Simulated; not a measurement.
# La3Mg3Tl3, a composed functional: a self-consistent calculation at fixed positions

Program: an electronic-structure code (development build), plane waves with its own PAW datasets. The cell is a known structure type with other elements put in, at an estimated volume, with no exact symmetry. It was generated, and needn't be a real material.

## Input

Lengths are in Å, energies in eV and positions fractional. Keys for the starting density, mixing and convergence are left out.

```yaml
crystal:
  lattice:
    - [7.86944906, -0.00810565, -0.02353225]
    - [-3.94174462, 6.81354023, 0.04500079]
    - [-0.01439226, 0.02347059, 4.76887118]
  atoms:
    - { symbol: La, position: [0.421898, 0.998772, 0.991247] }
    - { symbol: La, position: [0.579172, 0.573611, 0.004732] }
    - { symbol: La, position: [0.99752, 0.418884, 0.995149] }
    - { symbol: Mg, position: [0.761031, 0.002112, 0.500741] }
    - { symbol: Mg, position: [0.24003, 0.244827, 0.495564] }
    - { symbol: Mg, position: [0.003729, 0.756792, 0.500065] }
    - { symbol: Tl, position: [0.004969, 0.002782, 0.003794] }
    - { symbol: Tl, position: [0.665664, 0.334763, 0.516516] }
    - { symbol: Tl, position: [0.330976, 0.675425, 0.505718] }
kpoints:
  mp_grid: { grid: [3, 3, 4], shift: [0.5, 0.5, 0.0] }
magnetization:
  spin_polarized: false
scf:
  occupations: { method: fermi_dirac }
  lower_state_search: "off"
hamiltonian:
  pseudopotentials: { kind: paw }
  xc: { exchange: slater, correlation: lda }
basis:
  ecutwfc: 420
```

## Result

- Free energy: -57376.8024 eV per cell, -6375.2003 eV per atom (its zero depends on the PAW datasets)
- Energy extrapolated to zero smearing: -57376.7392 eV per cell
- Valence electrons: 102
- k-points at the start of the run: 19
- Spin: not polarised

Electrons near each atom are the smooth valence density's integral over a sphere (radii in Å: La 1.40, Mg 1.40, Tl 1.40). The spheres may overlap, only waves up to 11 Å⁻¹ are summed, and the values aren't ionic charges.

| Atom | Electrons |
|---|---|
| La 1 | 8.18 |
| La 2 | 8.17 |
| La 3 | 8.18 |
| Mg 4 | 8.88 |
| Mg 5 | 8.89 |
| Mg 6 | 8.90 |
| Tl 7 | 11.46 |
| Tl 8 | 11.49 |
| Tl 9 | 11.48 |

Long-wave Fourier components of the smooth valence density, as its integral over the cell times exp(-iG·r), in electrons:

| h k l | d, Å | Re | Im |
|---|---|---|---|
| 1 -1 0 | 6.819 | 2.51 | -0.62 |
| 0 1 0 | 6.809 | 3.49 | -0.27 |
| 1 0 0 | 6.808 | 3.69 | -0.51 |
| 0 0 1 | 4.769 | -14.2 | 1.37 |
| 1 -2 0 | 3.936 | 11.8 | 6.70 |
| 2 -1 0 | 3.935 | 12.6 | -3.81 |
| 1 1 0 | 3.929 | 13.2 | 3.76 |
| 1 -1 -1 | 3.927 | 4.58 | 1.53 |
| 0 1 1 | 3.924 | 4.82 | -1.03 |
| 1 0 -1 | 3.906 | 4.80 | 0.95 |
| 1 0 1 | 3.905 | 3.70 | -0.63 |
| 1 -1 1 | 3.890 | 5.66 | -1.80 |
| 0 1 -1 | 3.888 | 3.90 | -0.08 |
| 2 -2 0 | 3.410 | 3.47 | -0.22 |

This state isn't known to be the ground state.
